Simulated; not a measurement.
# Ba2F12Cr2, PBE +U: a self-consistent calculation at fixed positions

Program: an electronic-structure code (development build), plane waves with its own PAW datasets. The cell matches entry 1525278 of the Crystallography Open Database, at 1.050 times its volume per atom.

## Input

Lengths are in Å, energies in eV and positions fractional. Keys for the starting density, mixing and convergence are left out.

```yaml
crystal:
  lattice:
    - [0.0, 4.30008965, 4.83590097]
    - [-3.72398931, -2.15004482, 4.83590097]
    - [3.72398931, -2.15004482, 4.83590097]
  atoms:
    - { symbol: Ba, position: [0.25, 0.25, 0.25] }
    - { symbol: Ba, position: [0.75, 0.75, 0.75] }
    - { symbol: F, position: [0.4485, 0.4485, 0.8115] }
    - { symbol: F, position: [0.9485, 0.9485, 0.3115] }
    - { symbol: F, position: [0.3115, 0.9485, 0.9485] }
    - { symbol: F, position: [0.8115, 0.4485, 0.4485] }
    - { symbol: F, position: [0.4485, 0.8115, 0.4485] }
    - { symbol: F, position: [0.9485, 0.3115, 0.9485] }
    - { symbol: F, position: [0.0515, 0.0515, 0.6885] }
    - { symbol: F, position: [0.5515, 0.5515, 0.1885] }
    - { symbol: F, position: [0.0515, 0.6885, 0.0515] }
    - { symbol: F, position: [0.5515, 0.1885, 0.5515] }
    - { symbol: F, position: [0.1885, 0.5515, 0.5515] }
    - { symbol: F, position: [0.6885, 0.0515, 0.0515] }
    - { symbol: Cr, position: [0.0, 0.0, 0.0] }
    - { symbol: Cr, position: [0.5, 0.5, 0.5] }
kpoints:
  mp_grid: { grid: [3, 3, 3], shift: [0.0, 0.0, 0.0] }
magnetization:
  spin_polarized: true
scf:
  occupations: { method: fermi_dirac }
hamiltonian:
  pseudopotentials: { kind: paw }
  xc: pbe
  hubbard:
    projectors: all-electron-ortho-atomic
    sites: [{ species: Cr, l: d, u_eff: 4.87 }]
basis:
  ecutwfc: 420
```

## Result

- Free energy: -28363.0097 eV per cell, -1772.6881 eV per atom (its zero depends on the PAW datasets)
- Energy extrapolated to zero smearing: -28363.0092 eV per cell
- Valence electrons: 132
- k-points at the start of the run: 14 (the crystal's symmetry wasn't imposed)
- Spin: collinear
- Total spin moment of the cell: about 4.0 μB

Electrons near each atom are the smooth valence density's integral over a sphere (radii in Å: Ba 1.40, F 0.96, Cr 1.40). The spheres may overlap, only waves up to 11 Å⁻¹ are summed, and the values aren't ionic charges. The spin moments are the program's own, from other spheres that don't overlap.

| Atom | Electrons | Spin moment, μB |
|---|---|---|
| Ba 1 | 7.29 | 0.00 |
| Ba 2 | 7.29 | 0.00 |
| F 3 | 6.71 | -0.02 |
| F 4 | 6.71 | -0.02 |
| F 5 | 6.72 | 0.00 |
| F 6 | 6.72 | 0.00 |
| F 7 | 6.71 | -0.02 |
| F 8 | 6.71 | -0.02 |
| F 9 | 6.71 | -0.02 |
| F 10 | 6.71 | -0.02 |
| F 11 | 6.71 | -0.02 |
| F 12 | 6.71 | -0.02 |
| F 13 | 6.72 | 0.00 |
| F 14 | 6.72 | 0.00 |
| Cr 15 | 14.74 | 1.71 |
| Cr 16 | 14.74 | 1.71 |

Long-wave Fourier components of the smooth valence density, as its integral over the cell times exp(-iG·r), in electrons:

| h k l | d, Å | Re | Im |
|---|---|---|---|
| 1 0 1 | 4.820 | 27.6 | 0.00 |
| 1 1 0 | 4.820 | 27.6 | 0.00 |
| 0 1 1 | 4.820 | 27.7 | 0.00 |
| 0 1 -1 | 3.724 | 22.4 | 0.00 |
| 1 0 -1 | 3.724 | 22.5 | 0.00 |
| 1 -1 0 | 3.724 | 22.5 | 0.00 |
| 1 1 2 | 3.161 | 28.7 | 0.00 |
| 1 2 1 | 3.161 | 28.7 | 0.00 |
| 2 1 1 | 3.161 | 28.6 | 0.00 |
| 0 0 2 | 2.947 | 30.3 | 0.00 |
| 0 2 0 | 2.947 | 30.3 | 0.00 |
| 2 0 0 | 2.947 | 30.2 | 0.00 |
| 2 2 2 | 2.418 | -38.3 | 0.00 |
| 2 0 2 | 2.410 | -12.9 | 0.00 |

This state isn't known to be the ground state.
